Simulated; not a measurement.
# Ru12Al4C8, r2SCAN: a self-consistent calculation at fixed positions

Program: an electronic-structure code (development build), plane waves with its own PAW datasets. The cell is a slab in vacuum. It was generated, and needn't be a real material.

## Input

Lengths are in Å, energies in eV and positions fractional. Keys for the starting density, mixing and convergence are left out.

```yaml
crystal:
  lattice:
    - [2.983077, 0.0, 0.0]
    - [-0.58146, 17.999458, 0.0]
    - [0.0, 0.0, 12.884909]
  atoms:
    - { symbol: Ru, position: [0.610092, 0.135735, 0.09856] }
    - { symbol: Ru, position: [0.063753, 0.13874, 0.299953] }
    - { symbol: Ru, position: [0.115276, 0.636461, 0.162938] }
    - { symbol: Ru, position: [0.674621, 0.633328, 0.375578] }
    - { symbol: Ru, position: [0.573638, 0.364067, 0.110242] }
    - { symbol: Ru, position: [0.164562, 0.357465, 0.296646] }
    - { symbol: Ru, position: [0.134224, 0.859564, 0.159814] }
    - { symbol: Ru, position: [0.634917, 0.874583, 0.368057] }
    - { symbol: Ru, position: [0.074815, 0.495597, 0.041264] }
    - { symbol: Ru, position: [0.680331, 0.510514, 0.237393] }
    - { symbol: Ru, position: [0.101384, 0.999994, 0.045996] }
    - { symbol: Ru, position: [0.578741, 0.998855, 0.231954] }
    - { symbol: Al, position: [0.136273, 0.754187, 0.046447] }
    - { symbol: Al, position: [0.65252, 0.745205, 0.226836] }
    - { symbol: Al, position: [0.071189, 0.254335, 0.024384] }
    - { symbol: Al, position: [0.607972, 0.254601, 0.220966] }
    - { symbol: C, position: [0.11041, 0.070231, 0.178854] }
    - { symbol: C, position: [0.6386, 0.064699, 0.36233] }
    - { symbol: C, position: [0.639272, 0.5697, 0.105127] }
    - { symbol: C, position: [0.17162, 0.575782, 0.308811] }
    - { symbol: C, position: [0.086398, 0.439484, 0.155492] }
    - { symbol: C, position: [0.645116, 0.428319, 0.367308] }
    - { symbol: C, position: [0.561049, 0.932094, 0.099469] }
    - { symbol: C, position: [0.146251, 0.942058, 0.294349] }
kpoints:
  mp_grid: { grid: [6, 1, 1], shift: [0.5, 0.5, 0.0] }
magnetization:
  spin_polarized: false
scf:
  occupations: { method: fermi_dirac, width: 0.0113 }
  lower_state_search: "off"
hamiltonian:
  pseudopotentials: { kind: paw }
  xc: r2scan
basis:
  ecutwfc: 500
```

## Result

- Free energy: -74837.2582 eV per cell, -3118.2191 eV per atom (its zero depends on the PAW datasets)
- Energy extrapolated to zero smearing: -74837.2526 eV per cell
- Valence electrons: 236
- k-points at the start of the run: 3
- Spin: not polarised

Electrons near each atom are the smooth valence density's integral over a sphere (radii in Å: Ru 1.40, Al 1.40, C 1.06). The spheres may overlap, only waves up to 11 Å⁻¹ are summed, and the values aren't ionic charges.

| Atom | Electrons |
|---|---|
| Ru 1 | 15.15 |
| Ru 2 | 15.33 |
| Ru 3 | 15.54 |
| Ru 4 | 15.19 |
| Ru 5 | 15.37 |
| Ru 6 | 15.16 |
| Ru 7 | 15.43 |
| Ru 8 | 14.93 |
| Ru 9 | 15.54 |
| Ru 10 | 15.67 |
| Ru 11 | 15.33 |
| Ru 12 | 16.18 |
| Al 13 | 2.07 |
| Al 14 | 2.21 |
| Al 15 | 1.92 |
| Al 16 | 2.39 |
| C 17 | 4.04 |
| C 18 | 3.52 |
| C 19 | 3.94 |
| C 20 | 3.92 |
| C 21 | 4.18 |
| C 22 | 3.37 |
| C 23 | 3.96 |
| C 24 | 3.99 |

Long-wave Fourier components of the smooth valence density, as its integral over the cell times exp(-iG·r), in electrons:

| h k l | d, Å | Re | Im |
|---|---|---|---|
| 0 1 0 | 18.000 | 0.62 | -0.38 |
| 0 0 1 | 12.885 | 51.7 | -168 |
| 0 1 1 | 10.477 | 0.94 | -13.2 |
| 0 1 -1 | 10.477 | -0.05 | -11.7 |
| 0 2 0 | 9.000 | 53.1 | -1.54 |
| 0 2 1 | 7.378 | 23.0 | -31.7 |
| 0 2 -1 | 7.378 | 25.4 | 34.8 |
| 0 0 2 | 6.442 | -41.6 | -33.4 |
| 0 1 2 | 6.066 | -7.79 | 0.67 |
| 0 1 -2 | 6.066 | 6.65 | 0.72 |
| 0 3 0 | 6.000 | 3.02 | 5.44 |
| 0 3 1 | 5.439 | 2.64 | -12.6 |
| 0 3 -1 | 5.439 | -7.61 | -5.77 |
| 0 2 2 | 5.239 | -0.79 | -13.5 |

This state isn't known to be the ground state.
